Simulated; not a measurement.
# I2Cl4Cu2, PBE: a self-consistent calculation at fixed positions

Program: an electronic-structure code (development build), plane waves with its own PAW datasets. The cell is a known structure type with other elements put in, at an estimated volume. It was generated, and needn't be a real material.

## Input

Lengths are in Å, energies in eV and positions fractional. Keys for the starting density, mixing and convergence are left out.

```yaml
crystal:
  lattice:
    - [4.23361613, 0.0, 0.0]
    - [2.11680806, -9.29225317, 0.0]
    - [0.0, 0.0, -5.50304274]
  atoms:
    - { symbol: I, position: [0.583, 0.834, 0.75] }
    - { symbol: I, position: [0.417, 0.166, 0.25] }
    - { symbol: Cl, position: [0.2199, 0.5602, 0.75] }
    - { symbol: Cl, position: [0.7801, 0.4398, 0.25] }
    - { symbol: Cu, position: [0.8001, 0.3998, 0.75], spin: 1, spin_axis: [1.0, 0.0, 0.0] }
    - { symbol: Cu, position: [0.1999, 0.6002, 0.25], spin: 1, spin_axis: [-0.5, 0.86602, 0.0] }
    - { symbol: Cl, position: [0.9295, 0.141, 0.75] }
    - { symbol: Cl, position: [0.0705, 0.859, 0.25] }
kpoints:
  mp_grid: { grid: [4, 2, 3], shift: [0.0, 0.5, 0.0] }
magnetization:
  noncollinear: true
  spin_orbit: false
scf:
  occupations: { method: fermi_dirac }
hamiltonian:
  pseudopotentials: { kind: paw }
  xc: pbe
basis:
  ecutwfc: 420
```

## Result

- Free energy: -32593.6208 eV per cell, -4074.2026 eV per atom (its zero depends on the PAW datasets)
- Energy extrapolated to zero smearing: -32593.4289 eV per cell
- Valence electrons: 100
- k-points at the start of the run: 8
- Spin: spinor wavefunctions
- Total spin moment of the cell: about (1.3, 2.2, 0.0) μB

Electrons near each atom are the smooth valence density's integral over a sphere (radii in Å: I 1.40, Cl 1.28, Cu 1.40). The spheres may overlap, only waves up to 11 Å⁻¹ are summed, and the values aren't ionic charges. The spin moments are the program's own, under a smooth weight round each atom that overlaps its neighbours', so an atom can show some of a neighbour's spin and they needn't add up to the total.

| Atom | Electrons | Spin moment (x, y, z), μB |
|---|---|---|
| I 1 | 14.82 | 0.20, 0.34, 0.00 |
| I 2 | 14.82 | 0.20, 0.34, 0.00 |
| Cl 3 | 6.13 | 0.04, 0.07, 0.00 |
| Cl 4 | 6.13 | 0.04, 0.07, 0.00 |
| Cu 5 | 18.02 | 0.09, 0.15, 0.00 |
| Cu 6 | 18.02 | 0.09, 0.15, 0.00 |
| Cl 7 | 6.05 | 0.09, 0.16, 0.00 |
| Cl 8 | 6.05 | 0.09, 0.16, 0.00 |

Long-wave Fourier components of the smooth valence density, as its integral over the cell times exp(-iG·r), in electrons:

| h k l | d, Å | Re | Im |
|---|---|---|---|
| 0 1 0 | 9.292 | -17.4 | 0.00 |
| 0 1 1 | 4.735 | 0.95 | 0.00 |
| 0 1 -1 | 4.735 | -0.95 | 0.00 |
| 0 2 0 | 4.646 | 2.62 | 0.00 |
| 1 0 0 | 4.128 | -1.11 | 0.00 |
| 1 1 0 | 4.128 | -1.11 | 0.00 |
| 0 2 1 | 3.550 | -35.1 | 0.00 |
| 0 2 -1 | 3.550 | 35.1 | 0.00 |
| 1 2 0 | 3.495 | -27.6 | 0.00 |
| 1 -1 0 | 3.495 | -27.6 | 0.00 |
| 1 0 1 | 3.302 | -35.1 | 0.00 |
| 1 0 -1 | 3.302 | 35.1 | 0.00 |
| 1 1 1 | 3.302 | 35.1 | 0.00 |
| 1 1 -1 | 3.302 | -35.1 | 0.00 |

This state isn't known to be the ground state.
